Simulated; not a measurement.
# B6Ni3Er2, PBE: a self-consistent calculation at fixed positions

Program: an electronic-structure code (development build), plane waves with its own PAW datasets. The cell is strained, with displaced atoms. It was generated, and needn't be a real material.

## Input

Lengths are in Å, energies in eV and positions fractional. Keys for the starting density, mixing and convergence are left out.

```yaml
crystal:
  lattice:
    - [3.741323, 4.401992, -0.080846]
    - [3.772862, -4.43013, 0.023432]
    - [0.02581, 0.041822, -3.345671]
  atoms:
    - { symbol: B, position: [0.34401, 0.327033, 0.48809] }
    - { symbol: B, position: [0.653515, 0.663547, 0.507326] }
    - { symbol: Ni, position: [0.99461, 0.003517, 0.521267] }
    - { symbol: B, position: [0.392846, 0.074822, 0.48825] }
    - { symbol: B, position: [0.606285, 0.899568, 0.528724] }
    - { symbol: B, position: [0.094183, 0.415573, 0.504137] }
    - { symbol: B, position: [0.91152, 0.599807, 0.470581] }
    - { symbol: Ni, position: [0.228324, 0.218493, 0.982327] }
    - { symbol: Ni, position: [0.795915, 0.781923, 0.02077] }
    - { symbol: Er, position: [0.251001, 0.73964, 0.996677] }
    - { symbol: Er, position: [0.700851, 0.261711, 0.986062] }
kpoints:
  mp_grid: { grid: [3, 3, 5], shift: [0.5, 0.0, 0.5] }
magnetization:
  spin_polarized: false
scf:
  occupations: { method: fermi_dirac }
  lower_state_search: "off"
hamiltonian:
  pseudopotentials: { kind: paw }
  xc: pbe
basis:
  ecutwfc: 420
```

## Result

- Free energy: -42629.1887 eV per cell, -3875.3808 eV per atom (its zero depends on the PAW datasets)
- Energy extrapolated to zero smearing: -42628.6435 eV per cell
- Valence electrons: 116
- k-points at the start of the run: 23
- Spin: not polarised

Electrons near each atom are the smooth valence density's integral over a sphere (radii in Å: B 1.15, Ni 1.38, Er 1.40). The spheres may overlap, only waves up to 11 Å⁻¹ are summed, and the values aren't ionic charges.

| Atom | Electrons |
|---|---|
| B 1 | 3.77 |
| B 2 | 3.74 |
| Ni 3 | 18.13 |
| B 4 | 3.47 |
| B 5 | 3.55 |
| B 6 | 3.35 |
| B 7 | 3.47 |
| Ni 8 | 18.69 |
| Ni 9 | 18.67 |
| Er 10 | 20.28 |
| Er 11 | 20.22 |

Long-wave Fourier components of the smooth valence density, as its integral over the cell times exp(-iG·r), in electrons:

| h k l | d, Å | Re | Im |
|---|---|---|---|
| 0 1 0 | 5.744 | 18.1 | 0.11 |
| 1 0 0 | 5.701 | 15.0 | -0.99 |
| 1 -1 0 | 4.415 | 13.7 | -6.88 |
| 1 1 0 | 3.757 | 11.1 | 7.03 |
| 0 0 1 | 3.345 | 35.4 | 3.19 |
| 1 0 1 | 2.920 | -8.67 | -0.75 |
| 0 1 -1 | 2.895 | -12.7 | -1.89 |
| 0 1 1 | 2.885 | -4.66 | 1.97 |
| 0 2 0 | 2.872 | -38.4 | -0.30 |
| 1 0 -1 | 2.851 | -12.5 | -2.36 |
| 2 0 0 | 2.850 | -35.4 | -3.44 |
| 1 -2 0 | 2.748 | 24.8 | 1.89 |
| 2 -1 0 | 2.733 | 26.4 | 3.46 |
| 1 -1 1 | 2.698 | -14.0 | -6.59 |

This state isn't known to be the ground state.
